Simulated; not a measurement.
# Bi2Cr4S8, PBE: a self-consistent calculation at fixed positions

Program: an electronic-structure code (development build), plane waves with its own PAW datasets. The cell is disordered. It was generated, and needn't be a real material.

## Input

Lengths are in Å, energies in eV and positions fractional. Keys for the starting density, mixing and convergence are left out.

```yaml
crystal:
  lattice:
    - [5.539836, 0.910795, -0.061195]
    - [0.301827, 8.57112, 1.147248]
    - [-0.148654, -0.287099, 6.967551]
  atoms:
    - { symbol: Bi, position: [0.271271, 0.912059, 0.354979] }
    - { symbol: Bi, position: [0.69516, 0.433677, 0.371407] }
    - { symbol: Cr, position: [0.672583, 0.716992, 0.050676] }
    - { symbol: Cr, position: [0.947399, 0.990718, 0.963495] }
    - { symbol: Cr, position: [0.246814, 0.713973, 0.759695] }
    - { symbol: Cr, position: [0.397743, 0.14828, 0.000523] }
    - { symbol: S, position: [0.742787, 0.099971, 0.336069] }
    - { symbol: S, position: [0.811436, 0.797805, 0.417851] }
    - { symbol: S, position: [0.175279, 0.55343, 0.421645] }
    - { symbol: S, position: [0.82231, 0.5858, 0.706048] }
    - { symbol: S, position: [0.111736, 0.450943, 0.079127] }
    - { symbol: S, position: [0.265832, 0.197273, 0.569837] }
    - { symbol: S, position: [0.575116, 0.932316, 0.701324] }
    - { symbol: S, position: [0.741833, 0.309174, 0.817237] }
kpoints:
  mp_grid: { grid: [4, 2, 3], shift: [0.0, 0.5, 0.5] }
magnetization:
  spin_polarized: false
scf:
  occupations: { method: fermi_dirac }
  lower_state_search: "off"
hamiltonian:
  pseudopotentials: { kind: paw }
  xc: pbe
basis:
  ecutwfc: 420
```

## Result

- Free energy: -45504.4631 eV per cell, -3250.3188 eV per atom (its zero depends on the PAW datasets)
- Energy extrapolated to zero smearing: -45504.0061 eV per cell
- Valence electrons: 134
- k-points at the start of the run: 12
- Spin: not polarised

Electrons near each atom are the smooth valence density's integral over a sphere (radii in Å: Bi 1.40, Cr 1.40, S 1.32). The spheres may overlap, only waves up to 11 Å⁻¹ are summed, and the values aren't ionic charges.

| Atom | Electrons |
|---|---|
| Bi 1 | 12.63 |
| Bi 2 | 12.56 |
| Cr 3 | 12.68 |
| Cr 4 | 12.66 |
| Cr 5 | 12.63 |
| Cr 6 | 12.60 |
| S 7 | 5.06 |
| S 8 | 5.13 |
| S 9 | 5.06 |
| S 10 | 5.07 |
| S 11 | 4.98 |
| S 12 | 4.95 |
| S 13 | 5.03 |
| S 14 | 4.99 |

Long-wave Fourier components of the smooth valence density, as its integral over the cell times exp(-iG·r), in electrons:

| h k l | d, Å | Re | Im |
|---|---|---|---|
| 0 1 0 | 8.446 | 10.3 | 14.4 |
| 0 0 1 | 6.935 | 8.66 | -3.09 |
| 0 1 1 | 5.645 | 7.24 | -1.35 |
| 1 0 0 | 5.499 | -4.83 | 2.73 |
| 0 1 -1 | 5.114 | 17.2 | -1.63 |
| 1 1 0 | 5.093 | 0.71 | -7.64 |
| 1 0 -1 | 4.435 | -7.02 | 1.54 |
| 1 -1 0 | 4.240 | -2.46 | -16.5 |
| 0 2 0 | 4.223 | 1.93 | -3.60 |
| 1 0 1 | 4.193 | 7.96 | 7.48 |
| 1 1 1 | 4.119 | -18.5 | 10.4 |
| 1 1 -1 | 4.091 | -0.90 | 2.63 |
| 1 -1 -1 | 3.780 | 25.4 | 13.5 |
| 0 2 1 | 3.779 | 4.69 | -30.8 |

This state isn't known to be the ground state.
